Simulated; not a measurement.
# Cu2F4, PBE +U: a self-consistent calculation at fixed positions

Program: an electronic-structure code (development build), plane waves with its own PAW datasets. The cell is a known structure type with other elements put in, at an estimated volume. It was generated, and needn't be a real material.

## Input

Lengths are in Å, energies in eV and positions fractional. Keys for the starting density, mixing and convergence are left out.

```yaml
crystal:
  lattice:
    - [4.7250519, 0.0, 0.0]
    - [0.0, 4.7250519, 0.0]
    - [0.0, 0.0, 3.10602079]
  symmetry: { detect: false, time_reversal: true }
  atoms:
    - { symbol: Cu, position: [0.0, 0.0, 0.0], spin: 1.0 }
    - { symbol: Cu, position: [0.5, 0.5, 0.5], spin: 1.0 }
    - { symbol: F, position: [0.304, 0.304, 0.0] }
    - { symbol: F, position: [0.696, 0.696, 0.0] }
    - { symbol: F, position: [0.804, 0.196, 0.5] }
    - { symbol: F, position: [0.196, 0.804, 0.5] }
kpoints:
  mp_grid: { grid: [4, 4, 6], shift: [0.5, 0.5, 0.0] }
magnetization:
  spin_polarized: true
scf:
  occupations: { method: fermi_dirac }
hamiltonian:
  pseudopotentials: { kind: paw }
  xc: pbe
  hubbard:
    projectors: all-electron-ortho-atomic
    sites: [{ species: Cu, l: d, u_eff: 4.22 }]
basis:
  ecutwfc: 420
```

## Result

- Free energy: -16480.0596 eV per cell, -2746.6766 eV per atom (its zero depends on the PAW datasets)
- Energy extrapolated to zero smearing: -16480.0593 eV per cell
- Valence electrons: 66
- k-points at the start of the run: 48
- Spin: collinear
- Total spin moment of the cell: about 0.0 μB

Electrons near each atom are the smooth valence density's integral over a sphere (radii in Å: Cu 1.40, F 0.96). The spheres may overlap, only waves up to 11 Å⁻¹ are summed, and the values aren't ionic charges. The spin moments are the program's own, from other spheres that don't overlap.

| Atom | Electrons | Spin moment, μB |
|---|---|---|
| Cu 1 | 18.63 | 0.78 |
| Cu 2 | 18.63 | -0.78 |
| F 3 | 6.73 | 0.03 |
| F 4 | 6.73 | 0.03 |
| F 5 | 6.73 | -0.03 |
| F 6 | 6.73 | -0.03 |

Long-wave Fourier components of the smooth valence density, as its integral over the cell times exp(-iG·r), in electrons:

| h k l | d, Å | Re | Im |
|---|---|---|---|
| 1 1 0 | 3.341 | 32.4 | 0.00 |
| 1 -1 0 | 3.341 | 32.4 | 0.00 |
| 0 1 1 | 2.595 | 20.1 | 0.00 |
| 0 1 -1 | 2.595 | 20.1 | 0.00 |
| 1 0 1 | 2.595 | 20.1 | 0.00 |
| 1 0 -1 | 2.595 | 20.1 | 0.00 |
| 0 2 0 | 2.362 | 11.0 | 0.00 |
| 2 0 0 | 2.362 | 11.0 | 0.00 |
| 1 1 1 | 2.275 | -16.0 | 0.00 |
| 1 1 -1 | 2.275 | -16.0 | 0.00 |
| 1 -1 1 | 2.275 | 16.0 | 0.00 |
| 1 -1 -1 | 2.275 | 16.0 | 0.00 |
| 1 2 0 | 2.113 | 10.1 | 0.00 |
| 1 -2 0 | 2.113 | -10.1 | 0.00 |

This state isn't known to be the ground state.
